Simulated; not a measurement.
# Co3B2Ce, a composed functional: a self-consistent calculation at fixed positions

Program: an electronic-structure code (development build), plane waves with its own PAW datasets. The cell is strained, with displaced atoms. It was generated, and needn't be a real material.

## Input

Lengths are in Å, energies in eV and positions fractional. Keys for the starting density, mixing and convergence are left out.

```yaml
crystal:
  lattice:
    - [5.14067919, -0.04922544, 0.00872946]
    - [-2.61297003, 4.51387264, 0.03894543]
    - [0.00524009, 0.03002002, 3.08378276]
  atoms:
    - { symbol: Co, position: [0.49509075, 0.99639046, 0.50107711] }
    - { symbol: Co, position: [0.49500329, 0.49059546, 0.50753439] }
    - { symbol: Co, position: [0.02899122, 0.50165649, 0.5072135] }
    - { symbol: B, position: [0.34810781, 0.69146206, 0.02146608] }
    - { symbol: B, position: [0.68693078, 0.34787602, 0.99038197] }
    - { symbol: Ce, position: [0.00355566, 0.99976614, 0.99022817] }
kpoints:
  mp_grid: { grid: [3, 2, 4], shift: [0, 0, 0] }
magnetization:
  spin_polarized: false
scf:
  occupations: { method: fermi_dirac }
hamiltonian:
  pseudopotentials: { kind: paw }
  xc:
    exchange: pbe
    correlation: pbe
    exx: { coeff: 0.2, omega: 0.165 }
basis:
  ecutwfc: 420
```

## Result

The hybrid ran on the mesh above. Its free energy and density were then corrected to a 4×4×6 mesh, by adding the change that a PBE run showed between the two meshes.

- Free energy: -22264.2055 eV per cell, -3710.7009 eV per atom (its zero depends on the PAW datasets)
- Valence electrons: 69
- k-points at the start of the run: 14
- Spin: not polarised

Electrons near each atom are the smooth valence density's integral over a sphere (radii in Å: Co 1.39, B 1.15, Ce 1.40). The spheres may overlap, only waves up to 11 Å⁻¹ are summed, and the values aren't ionic charges.

| Atom | Electrons |
|---|---|
| Co 1 | 17.24 |
| Co 2 | 17.14 |
| Co 3 | 17.26 |
| B 4 | 2.91 |
| B 5 | 2.77 |
| Ce 6 | 9.39 |

Long-wave Fourier components of the smooth valence density, as its integral over the cell times exp(-iG·r), in electrons:

| h k l | d, Å | Re | Im |
|---|---|---|---|
| 1 -1 0 | 4.498 | -9.33 | 1.79 |
| 0 1 0 | 4.488 | -9.21 | -0.12 |
| 1 0 0 | 4.424 | -9.53 | -3.55 |
| 0 0 1 | 3.083 | -30.9 | 1.46 |
| 1 -2 0 | 2.608 | -6.55 | -0.44 |
| 2 -1 0 | 2.570 | -5.78 | 4.10 |
| 0 1 1 | 2.565 | 14.0 | -0.36 |
| 1 1 0 | 2.565 | -6.35 | 2.07 |
| 1 -1 -1 | 2.551 | 13.3 | -1.84 |
| 1 0 1 | 2.545 | 13.8 | 2.99 |
| 1 -1 1 | 2.535 | 13.5 | -1.44 |
| 0 1 -1 | 2.519 | 13.3 | 1.19 |
| 1 0 -1 | 2.515 | 13.8 | 2.68 |
| 2 -2 0 | 2.249 | 32.5 | -4.12 |

This state isn't known to be the ground state.
